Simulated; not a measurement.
# As8Sr6, PBE: a self-consistent calculation at fixed positions

Program: an electronic-structure code (development build), plane waves with its own PAW datasets. The cell matches entry 7221205 of the Crystallography Open Database, at 0.991 times its volume per atom.

## Input

Lengths are in Å, energies in eV and positions fractional. Keys for the starting density, mixing and convergence are left out.

```yaml
crystal:
  lattice:
    - [-7.397136, 0.0, 2.975802]
    - [0.0, 0.0, 5.951604]
    - [0.0, 8.917437, 2.975802]
  atoms:
    - { symbol: As, position: [0.8284, 0.8438, 0.9942] }
    - { symbol: As, position: [0.1716, 0.6664, 0.0058] }
    - { symbol: As, position: [0.6716, 0.9222, 0.4942] }
    - { symbol: As, position: [0.3284, 0.088, 0.5058] }
    - { symbol: As, position: [0.3278, 0.3978, 0.841] }
    - { symbol: As, position: [0.6722, 0.5666, 0.159] }
    - { symbol: As, position: [0.1722, 0.9756, 0.341] }
    - { symbol: As, position: [0.8278, 0.4888, 0.659] }
    - { symbol: Sr, position: [0.0, 0.25, 0.0] }
    - { symbol: Sr, position: [0.5, 0.5, 0.5] }
    - { symbol: Sr, position: [0.496, 0.1418, 0.165] }
    - { symbol: Sr, position: [0.504, 0.8028, 0.835] }
    - { symbol: Sr, position: [0.004, 0.8878, 0.665] }
    - { symbol: Sr, position: [0.996, 0.5568, 0.335] }
kpoints:
  mp_grid: { grid: [3, 4, 2], shift: [0.0, 0.0, 0.0] }
magnetization:
  spin_polarized: false
scf:
  occupations: { method: fermi_dirac }
  lower_state_search: "off"
hamiltonian:
  pseudopotentials: { kind: paw }
  xc: pbe
basis:
  ecutwfc: 420
```

## Result

- Free energy: -60127.8354 eV per cell, -4294.8454 eV per atom (its zero depends on the PAW datasets)
- Energy extrapolated to zero smearing: -60127.8281 eV per cell
- Valence electrons: 180
- k-points at the start of the run: 14
- Spin: not polarised

Electrons near each atom are the smooth valence density's integral over a sphere (radii in Å: As 1.40, Sr 1.40). The spheres may overlap, only waves up to 11 Å⁻¹ are summed, and the values aren't ionic charges.

| Atom | Electrons |
|---|---|
| As 1 | 14.12 |
| As 2 | 14.12 |
| As 3 | 14.12 |
| As 4 | 14.12 |
| As 5 | 14.11 |
| As 6 | 14.11 |
| As 7 | 14.11 |
| As 8 | 14.11 |
| Sr 9 | 8.06 |
| Sr 10 | 8.06 |
| Sr 11 | 8.06 |
| Sr 12 | 8.06 |
| Sr 13 | 8.06 |
| Sr 14 | 8.06 |

Long-wave Fourier components of the smooth valence density, as its integral over the cell times exp(-iG·r), in electrons:

| h k l | d, Å | Re | Im |
|---|---|---|---|
| 1 0 1 | 5.693 | 11.1 | 0.00 |
| 1 0 -1 | 5.693 | 11.1 | 0.00 |
| 0 1 0 | 5.275 | -1.02 | 21.1 |
| 0 1 1 | 5.275 | -21.1 | -1.02 |
| 1 1 0 | 5.275 | -21.1 | -1.02 |
| 1 1 1 | 5.275 | -1.02 | 21.1 |
| 0 0 2 | 4.459 | 29.0 | 0.00 |
| 0 1 2 | 4.046 | 21.1 | 23.0 |
| 0 1 -1 | 4.046 | -23.0 | 21.1 |
| 1 1 2 | 4.046 | -23.0 | 21.1 |
| 1 1 -1 | 4.046 | 21.1 | 23.0 |
| 1 0 2 | 3.819 | 33.7 | 0.00 |
| 1 0 -2 | 3.819 | -33.7 | 0.00 |
| 1 -1 0 | 3.714 | 17.0 | -20.4 |

This state isn't known to be the ground state.
